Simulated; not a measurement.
# MgCo, PBE with spin-orbit coupling: a self-consistent calculation at fixed positions

Program: an electronic-structure code (development build), plane waves with its own PAW datasets. The cell is a known structure type with other elements put in, then strained and with its atoms displaced. It was generated, and needn't be a real material.

## Input

Lengths are in Å, energies in eV and positions fractional. Keys for the starting density, mixing and convergence are left out.

```yaml
crystal:
  lattice:
    - [2.986374, -0.000146, -0.00305]
    - [-0.000146, 2.989289, -0.001855]
    - [-0.00305, -0.001855, 2.989114]
  atoms:
    - { symbol: Mg, position: [0.027477, 0.887361, 0.956366] }
    - { symbol: Co, position: [0.576683, 0.527864, 0.591043], spin: 3, spin_axis: [-0.00102, -0.00062, 1.0] }
kpoints:
  mp_grid: { grid: [6, 6, 6], shift: [0.5, 0.5, 0.0] }
magnetization:
  noncollinear: true
  spin_orbit: true
scf:
  occupations: { method: fermi_dirac }
hamiltonian:
  pseudopotentials: { kind: paw_fr }
  xc: pbe
basis:
  ecutwfc: 420
```

## Result

- Free energy: -7048.4276 eV per cell, -3524.2138 eV per atom (its zero depends on the PAW datasets)
- Energy extrapolated to zero smearing: -7048.3844 eV per cell
- Valence electrons: 27
- k-points at the start of the run: 216
- Spin: spinor wavefunctions
- Total spin moment of the cell: about (0.1, 0.4, 0.5) μB

Electrons near each atom are the smooth valence density's integral over a sphere (radii in Å: Mg 1.40, Co 1.39). The spheres may overlap, only waves up to 11 Å⁻¹ are summed, and the values aren't ionic charges. The spin moments are the program's own, under a smooth weight round each atom that overlaps its neighbours', so an atom can show some of a neighbour's spin and they needn't add up to the total.

| Atom | Electrons | Spin moment (x, y, z), μB |
|---|---|---|
| Mg 1 | 9.87 | 0.00, 0.00, 0.00 |
| Co 2 | 16.79 | 0.15, 0.43, 0.49 |

Long-wave Fourier components of the smooth valence density, as its integral over the cell times exp(-iG·r), in electrons:

| h k l | d, Å | Re | Im |
|---|---|---|---|
| 0 1 0 | 2.989 | -7.02 | 6.89 |
| 0 0 1 | 2.989 | -3.73 | 8.81 |
| 1 0 0 | 2.986 | -4.15 | 4.64 |
| 0 1 -1 | 2.115 | 14.7 | 6.38 |
| 1 0 -1 | 2.115 | 15.3 | -1.65 |
| 1 -1 0 | 2.113 | 13.3 | -7.58 |
| 1 1 0 | 2.113 | 13.0 | -3.11 |
| 0 1 1 | 2.112 | 10.6 | -1.89 |
| 1 0 1 | 2.111 | 10.8 | -8.09 |
| 1 1 -1 | 1.727 | -3.34 | 2.04 |
| 1 -1 -1 | 1.726 | -5.96 | -6.92 |
| 1 -1 1 | 1.725 | -1.09 | 3.48 |
| 1 1 1 | 1.723 | 0.80 | 11.6 |
| 0 2 0 | 1.495 | 7.38 | 2.05 |

This state isn't known to be the ground state.
